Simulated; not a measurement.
# Fe2Se4, HSE06: a self-consistent calculation at fixed positions

Program: an electronic-structure code (development build), plane waves with its own PAW datasets. The cell is strained, with displaced atoms. It was generated, and needn't be a real material.

## Input

Lengths are in Å, energies in eV and positions fractional. Keys for the starting density, mixing and convergence are left out.

```yaml
crystal:
  lattice:
    - [3.633567, -0.005711, 0.008857]
    - [-0.007654, 4.888815, 0.005772]
    - [0.014159, 0.006886, 5.77852]
  atoms:
    - { symbol: Fe, position: [0.049111, 0.999305, 0.021605], spin: -4.0 }
    - { symbol: Fe, position: [0.536257, 0.468899, 0.504621], spin: 4.0 }
    - { symbol: Se, position: [0.014991, 0.234195, 0.360596], spin: 0.0 }
    - { symbol: Se, position: [0.486095, 0.299837, 0.869246], spin: 0.0 }
    - { symbol: Se, position: [0.044671, 0.769847, 0.597468], spin: 0.0 }
    - { symbol: Se, position: [0.508966, 0.716674, 0.117881], spin: 0.0 }
kpoints:
  mp_grid: { grid: [5, 4, 3], shift: [0, 0, 0] }
magnetization:
  spin_polarized: true
scf:
  occupations: { method: fermi_dirac }
hamiltonian:
  pseudopotentials: { kind: paw }
  xc: hse06
basis:
  ecutwfc: 420
```

## Result

- Free energy: -30840.2836 eV per cell, -5140.0473 eV per atom (its zero depends on the PAW datasets)
- Energy extrapolated to zero smearing: -30840.2645 eV per cell
- Valence electrons: 96
- k-points at the start of the run: 31
- Spin: collinear
- Total spin moment of the cell: about -0.1 μB

Electrons near each atom are the smooth valence density's integral over a sphere (radii in Å: Fe 1.40, Se 1.40). The spheres may overlap, only waves up to 11 Å⁻¹ are summed, and the values aren't ionic charges. The spin moments are the program's own, from other spheres that don't overlap.

| Atom | Electrons | Spin moment, μB |
|---|---|---|
| Fe 1 | 15.90 | -3.06 |
| Fe 2 | 16.10 | 2.97 |
| Se 3 | 15.35 | 0.00 |
| Se 4 | 15.27 | 0.01 |
| Se 5 | 15.12 | -0.02 |
| Se 6 | 15.28 | 0.01 |

Long-wave Fourier components of the smooth valence density, as its integral over the cell times exp(-iG·r), in electrons:

| h k l | d, Å | Re | Im |
|---|---|---|---|
| 0 0 1 | 5.779 | -0.70 | -3.43 |
| 0 1 0 | 4.889 | -3.70 | -2.27 |
| 0 1 1 | 3.737 | 18.8 | -1.91 |
| 0 1 -1 | 3.728 | 18.1 | 4.44 |
| 1 0 0 | 3.634 | -0.72 | -5.84 |
| 1 0 1 | 3.083 | -7.58 | -7.94 |
| 1 0 -1 | 3.069 | -10.6 | 1.63 |
| 1 -1 0 | 2.921 | 28.3 | -7.70 |
| 1 1 0 | 2.912 | 30.1 | -4.77 |
| 0 0 2 | 2.889 | 23.7 | -3.23 |
| 1 -1 1 | 2.609 | 30.6 | 1.33 |
| 1 1 1 | 2.606 | -27.9 | -2.81 |
| 1 -1 -1 | 2.604 | -20.8 | 6.03 |
| 1 1 -1 | 2.595 | 25.5 | -6.24 |

This state isn't known to be the ground state.
